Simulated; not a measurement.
# Hg6S4Cl4Os, r2SCAN: a self-consistent calculation at fixed positions

Program: an electronic-structure code (development build), plane waves with its own PAW datasets. The cell is a crystal's, with a point defect. It was generated, and needn't be a real material.

## Input

Lengths are in Å, energies in eV and positions fractional. Keys for the starting density, mixing and convergence are left out.

```yaml
crystal:
  lattice:
    - [-4.483252, 4.604566, 4.546478]
    - [4.588092, -4.584372, 4.631125]
    - [4.506794, 4.607915, -4.526285]
  atoms:
    - { symbol: Hg, position: [0.249653, 0.557289, 0.307298] }
    - { symbol: Hg, position: [0.747149, 0.94394, 0.191194] }
    - { symbol: Hg, position: [0.299478, 0.243874, 0.549636] }
    - { symbol: Hg, position: [0.200229, 0.744354, 0.939506] }
    - { symbol: Hg, position: [0.548883, 0.297368, 0.251475] }
    - { symbol: Hg, position: [0.941997, 0.193643, 0.748591] }
    - { symbol: S, position: [0.540439, 0.536788, 0.544301] }
    - { symbol: S, position: [0.505637, 0.000824, 0.959218] }
    - { symbol: S, position: [0.964659, 0.503315, 0.996121] }
    - { symbol: S, position: [0.002738, 0.966457, 0.507278] }
    - { symbol: Cl, position: [0.01401, 0.02243, 0.017612] }
    - { symbol: Cl, position: [0.509754, 0.007449, 0.482744] }
    - { symbol: Cl, position: [0.475153, 0.49386, 0.99487] }
    - { symbol: Cl, position: [0.004502, 0.480292, 0.503694] }
    - { symbol: Os, position: [0.629871, 0.268206, 0.906122] }
kpoints:
  mp_grid: { grid: [3, 3, 3], shift: [0.5, 0.0, 0.5] }
magnetization:
  spin_polarized: false
scf:
  occupations: { method: fermi_dirac }
  lower_state_search: "off"
hamiltonian:
  pseudopotentials: { kind: paw }
  xc: r2scan
basis:
  ecutwfc: 500
```

## Result

- Free energy: -102323.7032 eV per cell, -6821.5802 eV per atom (its zero depends on the PAW datasets)
- Energy extrapolated to zero smearing: -102323.5823 eV per cell
- Valence electrons: 188
- k-points at the start of the run: 14
- Spin: not polarised

Electrons near each atom are the smooth valence density's integral over a sphere (radii in Å: Hg 1.40, S 1.32, Cl 1.28, Os 1.40). The spheres may overlap, only waves up to 11 Å⁻¹ are summed, and the values aren't ionic charges.

| Atom | Electrons |
|---|---|
| Hg 1 | 18.47 |
| Hg 2 | 18.50 |
| Hg 3 | 18.54 |
| Hg 4 | 18.56 |
| Hg 5 | 18.54 |
| Hg 6 | 18.55 |
| S 7 | 5.21 |
| S 8 | 5.50 |
| S 9 | 5.42 |
| S 10 | 5.25 |
| Cl 11 | 6.17 |
| Cl 12 | 6.16 |
| Cl 13 | 6.19 |
| Cl 14 | 6.17 |
| Os 15 | 14.74 |

Long-wave Fourier components of the smooth valence density, as its integral over the cell times exp(-iG·r), in electrons:

| h k l | d, Å | Re | Im |
|---|---|---|---|
| 0 1 0 | 6.534 | -0.54 | -35.0 |
| 1 0 0 | 6.515 | -9.95 | -10.8 |
| 0 0 1 | 6.488 | 11.0 | -11.4 |
| 0 1 -1 | 6.487 | -8.34 | 11.2 |
| 1 -1 0 | 6.455 | -10.2 | 11.5 |
| 1 0 -1 | 6.386 | -2.56 | -6.62 |
| 1 -1 1 | 4.606 | -22.0 | -11.2 |
| 1 1 -1 | 4.588 | -8.50 | -0.66 |
| 1 -1 -1 | 4.546 | -31.3 | -1.45 |
| 1 1 0 | 3.781 | 25.6 | 42.1 |
| 1 0 1 | 3.777 | 5.76 | 38.4 |
| 0 1 1 | 3.764 | 21.4 | 24.5 |
| 0 2 -1 | 3.763 | -24.6 | 41.5 |
| 1 -2 1 | 3.753 | -6.77 | -33.2 |

This state isn't known to be the ground state.
